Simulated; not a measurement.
# InLuAu, PBE: a self-consistent calculation at fixed positions

Program: an electronic-structure code (development build), plane waves with its own PAW datasets. The cell is a known structure type with other elements put in, then strained and with its atoms displaced. It was generated, and needn't be a real material.

## Input

Lengths are in Å, energies in eV and positions fractional. Keys for the starting density, mixing and convergence are left out.

```yaml
crystal:
  lattice:
    - [-0.087438, 3.438851, 3.361516]
    - [3.310753, -0.068028, 3.342105]
    - [3.228581, 3.337268, 0.014145]
  atoms:
    - { symbol: In, position: [0.950499, 0.991071, 0.024814] }
    - { symbol: Lu, position: [0.506735, 0.531892, 0.45101] }
    - { symbol: Au, position: [0.253121, 0.260885, 0.281602] }
kpoints:
  mp_grid: { grid: [5, 5, 5], shift: [0.5, 0.5, 0.0] }
magnetization:
  spin_polarized: false
scf:
  occupations: { method: fermi_dirac }
  lower_state_search: "off"
hamiltonian:
  pseudopotentials: { kind: paw }
  xc: pbe
basis:
  ecutwfc: 420
```

## Result

- Free energy: -33481.1082 eV per cell, -11160.3694 eV per atom (its zero depends on the PAW datasets)
- Energy extrapolated to zero smearing: -33481.0690 eV per cell
- Valence electrons: 57
- k-points at the start of the run: 63
- Spin: not polarised

Electrons near each atom are the smooth valence density's integral over a sphere (radii in Å: In 1.40, Lu 1.40, Au 1.40). The spheres may overlap, only waves up to 11 Å⁻¹ are summed, and the values aren't ionic charges.

| Atom | Electrons |
|---|---|
| In 1 | 11.52 |
| Lu 2 | 22.85 |
| Au 3 | 18.00 |

Long-wave Fourier components of the smooth valence density, as its integral over the cell times exp(-iG·r), in electrons:

| h k l | d, Å | Re | Im |
|---|---|---|---|
| 1 0 0 | 3.958 | -11.0 | -10.6 |
| 0 1 0 | 3.928 | -10.9 | -9.74 |
| 1 1 1 | 3.824 | -6.41 | 14.0 |
| 0 0 1 | 3.803 | -12.2 | -20.9 |
| 1 0 1 | 3.419 | 13.3 | 8.94 |
| 1 1 0 | 3.345 | 12.6 | -0.26 |
| 0 1 1 | 3.310 | 13.9 | 4.47 |
| 1 -1 0 | 2.440 | 30.0 | 4.33 |
| 2 1 1 | 2.403 | 28.7 | 0.55 |
| 0 1 -1 | 2.379 | 27.6 | -4.75 |
| 1 0 -1 | 2.354 | 27.7 | -0.81 |
| 1 2 1 | 2.351 | 28.3 | -3.51 |
| 1 1 2 | 2.321 | 27.0 | 1.49 |
| 2 0 1 | 2.087 | -6.53 | 6.55 |

This state isn't known to be the ground state.
